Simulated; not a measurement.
# I2Sb2Se4Mn2, PBE: a self-consistent calculation at fixed positions

Program: an electronic-structure code (development build), plane waves with its own PAW datasets. The cell is strained, with displaced atoms. It was generated, and needn't be a real material.

## Input

Lengths are in Å, energies in eV and positions fractional. Keys for the starting density, mixing and convergence are left out.

```yaml
crystal:
  lattice:
    - [-0.050208, 4.022385, -0.028109]
    - [6.79293, -2.094039, 0.056606]
    - [0.163062, 0.067576, -10.162793]
  atoms:
    - { symbol: I, position: [0.469034, 0.752697, 0.941629] }
    - { symbol: I, position: [0.73162, 0.294159, 0.052511] }
    - { symbol: Sb, position: [0.251063, 0.616132, 0.304528] }
    - { symbol: Sb, position: [0.650934, 0.440903, 0.668761] }
    - { symbol: Se, position: [0.13184, 0.180182, 0.754366] }
    - { symbol: Se, position: [0.946818, 0.839669, 0.221545] }
    - { symbol: Se, position: [0.378559, 0.760542, 0.570121] }
    - { symbol: Se, position: [0.607935, 0.309664, 0.430593] }
    - { symbol: Mn, position: [0.973222, 0.977409, 0.463538] }
    - { symbol: Mn, position: [0.935166, 0.0001, 0.991446] }
kpoints:
  mp_grid: { grid: [5, 3, 2], shift: [0.0, 0.0, 0.0] }
magnetization:
  spin_polarized: false
scf:
  occupations: { method: fermi_dirac }
  lower_state_search: "off"
hamiltonian:
  pseudopotentials: { kind: paw }
  xc: pbe
basis:
  ecutwfc: 420
```

## Result

- Free energy: -57665.3788 eV per cell, -5766.5379 eV per atom (its zero depends on the PAW datasets)
- Energy extrapolated to zero smearing: -57665.1099 eV per cell
- Valence electrons: 158
- k-points at the start of the run: 16
- Spin: not polarised

Electrons near each atom are the smooth valence density's integral over a sphere (radii in Å: I 1.40, Sb 1.40, Se 1.40, Mn 1.40). The spheres may overlap, only waves up to 11 Å⁻¹ are summed, and the values aren't ionic charges.

| Atom | Electrons |
|---|---|
| I 1 | 15.24 |
| I 2 | 15.08 |
| Sb 3 | 12.94 |
| Sb 4 | 13.01 |
| Se 5 | 14.96 |
| Se 6 | 15.10 |
| Se 7 | 14.86 |
| Se 8 | 14.91 |
| Mn 9 | 13.94 |
| Mn 10 | 14.62 |

Long-wave Fourier components of the smooth valence density, as its integral over the cell times exp(-iG·r), in electrons:

| h k l | d, Å | Re | Im |
|---|---|---|---|
| 0 0 1 | 10.163 | -5.68 | -2.59 |
| 0 1 0 | 6.766 | 11.2 | 6.50 |
| 0 1 1 | 5.658 | 26.6 | -2.29 |
| 0 1 -1 | 5.606 | -4.37 | -0.07 |
| 0 0 2 | 5.081 | 21.1 | 1.11 |
| 0 1 2 | 4.083 | 16.3 | 5.67 |
| 0 1 -2 | 4.044 | 18.4 | -6.20 |
| 1 -1 0 | 3.881 | 13.2 | 2.44 |
| 1 0 0 | 3.829 | 4.47 | 8.60 |
| 1 -1 1 | 3.638 | -8.24 | 23.8 |
| 1 -1 -1 | 3.613 | 10.6 | 5.82 |
| 1 0 1 | 3.602 | 16.8 | -1.37 |
| 1 0 -1 | 3.564 | 1.46 | 25.4 |
| 0 0 3 | 3.388 | 18.6 | -1.67 |

This state isn't known to be the ground state.
